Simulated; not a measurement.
# La2Hg4, r2SCAN: a self-consistent calculation at fixed positions

Program: an electronic-structure code (development build), plane waves with its own PAW datasets. The cell is a slab in vacuum. It was generated, and needn't be a real material.

## Input

Lengths are in Å, energies in eV and positions fractional. Keys for the starting density, mixing and convergence are left out.

```yaml
crystal:
  lattice:
    - [5.005464, 0.0, 0.0]
    - [2.52335, -4.307509, 0.0]
    - [0.0, 0.0, 18.758512]
  atoms:
    - { symbol: La, position: [0.013159, 0.01482, 0.036303] }
    - { symbol: La, position: [0.008255, 0.023489, 0.242675] }
    - { symbol: Hg, position: [0.341795, 0.316561, 0.147348] }
    - { symbol: Hg, position: [0.337816, 0.351577, 0.328207] }
    - { symbol: Hg, position: [0.673497, 0.655828, 0.145269] }
    - { symbol: Hg, position: [0.661907, 0.696743, 0.333622] }
kpoints:
  mp_grid: { grid: [4, 4, 1], shift: [0.5, 0.5, 0.0] }
magnetization:
  spin_polarized: false
scf:
  occupations: { method: cold, width: 0.1877 }
  lower_state_search: "off"
hamiltonian:
  pseudopotentials: { kind: paw }
  xc: r2scan
basis:
  ecutwfc: 500
```

## Result

- Free energy: -67841.3039 eV per cell, -11306.8840 eV per atom (its zero depends on the PAW datasets)
- Energy extrapolated to zero smearing: -67841.2904 eV per cell
- Valence electrons: 102
- k-points at the start of the run: 8
- Spin: not polarised

Electrons near each atom are the smooth valence density's integral over a sphere (radii in Å: La 1.40, Hg 1.40). The spheres may overlap, only waves up to 11 Å⁻¹ are summed, and the values aren't ionic charges.

| Atom | Electrons |
|---|---|
| La 1 | 8.05 |
| La 2 | 8.14 |
| Hg 3 | 18.68 |
| Hg 4 | 18.65 |
| Hg 5 | 18.68 |
| Hg 6 | 18.63 |

Long-wave Fourier components of the smooth valence density, as its integral over the cell times exp(-iG·r), in electrons:

| h k l | d, Å | Re | Im |
|---|---|---|---|
| 0 0 1 | 18.759 | 15.5 | -78.9 |
| 0 0 2 | 9.379 | -31.0 | -9.62 |
| 0 0 3 | 6.253 | 7.67 | -8.92 |
| 0 0 4 | 4.690 | -31.7 | -16.8 |
| 1 1 0 | 4.337 | -19.6 | -0.58 |
| 1 0 0 | 4.319 | -19.9 | -0.11 |
| 0 1 0 | 4.308 | -17.3 | -0.64 |
| 1 1 1 | 4.226 | 4.38 | 16.4 |
| 1 1 -1 | 4.226 | 3.56 | -21.2 |
| 1 0 1 | 4.209 | 4.28 | 18.9 |
| 1 0 -1 | 4.209 | 4.67 | -19.4 |
| 0 1 1 | 4.198 | 3.32 | 14.3 |
| 0 1 -1 | 4.198 | 4.36 | -19.7 |
| 1 1 2 | 3.937 | 8.48 | -2.92 |

This state isn't known to be the ground state.
